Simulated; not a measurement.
# Hg2GeRb4, r2SCAN: a self-consistent calculation at fixed positions

Program: an electronic-structure code (development build), plane waves with its own PAW datasets. The cell is disordered. It was generated, and needn't be a real material.

## Input

Lengths are in Å, energies in eV and positions fractional. Keys for the starting density, mixing and convergence are left out.

```yaml
crystal:
  lattice:
    - [7.41733, 0.377615, -0.722174]
    - [0.065352, 6.330143, -0.056563]
    - [0.363235, -0.859801, 6.300822]
  atoms:
    - { symbol: Hg, position: [0.852397, 0.882296, 0.974522] }
    - { symbol: Ge, position: [0.145437, 0.98748, 0.764558] }
    - { symbol: Rb, position: [0.439294, 0.585665, 0.535683] }
    - { symbol: Rb, position: [0.694759, 0.398236, 0.017079] }
    - { symbol: Rb, position: [0.962157, 0.530903, 0.552133] }
    - { symbol: Rb, position: [0.69788, 0.042749, 0.45917] }
    - { symbol: Hg, position: [0.184329, 0.615392, 0.031653] }
kpoints:
  mp_grid: { grid: [3, 3, 3], shift: [0.0, 0.5, 0.0] }
magnetization:
  spin_polarized: false
scf:
  occupations: { method: fermi_dirac, width: 0.0337 }
  lower_state_search: "off"
hamiltonian:
  pseudopotentials: { kind: paw }
  xc: r2scan
basis:
  ecutwfc: 500
```

## Result

- Free energy: -45068.6961 eV per cell, -6438.3852 eV per atom (its zero depends on the PAW datasets)
- Energy extrapolated to zero smearing: -45068.6878 eV per cell
- Valence electrons: 90
- k-points at the start of the run: 14
- Spin: not polarised

Electrons near each atom are the smooth valence density's integral over a sphere (radii in Å: Hg 1.40, Ge 1.40, Rb 1.40). The spheres may overlap, only waves up to 11 Å⁻¹ are summed, and the values aren't ionic charges.

| Atom | Electrons |
|---|---|
| Hg 1 | 18.63 |
| Ge 2 | 12.62 |
| Rb 3 | 7.47 |
| Rb 4 | 7.48 |
| Rb 5 | 7.49 |
| Rb 6 | 7.48 |
| Hg 7 | 18.55 |

Long-wave Fourier components of the smooth valence density, as its integral over the cell times exp(-iG·r), in electrons:

| h k l | d, Å | Re | Im |
|---|---|---|---|
| 1 0 0 | 7.442 | 21.9 | 0.61 |
| 0 0 1 | 6.300 | 22.8 | 13.4 |
| 0 1 0 | 6.256 | 0.72 | 23.8 |
| 1 1 0 | 4.926 | 16.3 | 24.9 |
| 1 0 -1 | 4.900 | 10.0 | -10.6 |
| 0 1 -1 | 4.789 | 3.63 | 3.19 |
| 1 0 1 | 4.722 | 22.8 | 7.32 |
| 1 -1 0 | 4.662 | 0.73 | 1.65 |
| 1 1 -1 | 4.164 | -1.65 | 16.0 |
| 0 1 1 | 4.156 | -1.11 | 26.3 |
| 1 -1 1 | 3.903 | 15.0 | 7.79 |
| 2 0 0 | 3.721 | -16.7 | -7.70 |
| 1 1 1 | 3.648 | 17.5 | 25.3 |
| 1 -1 -1 | 3.610 | -5.61 | -13.4 |

This state isn't known to be the ground state.
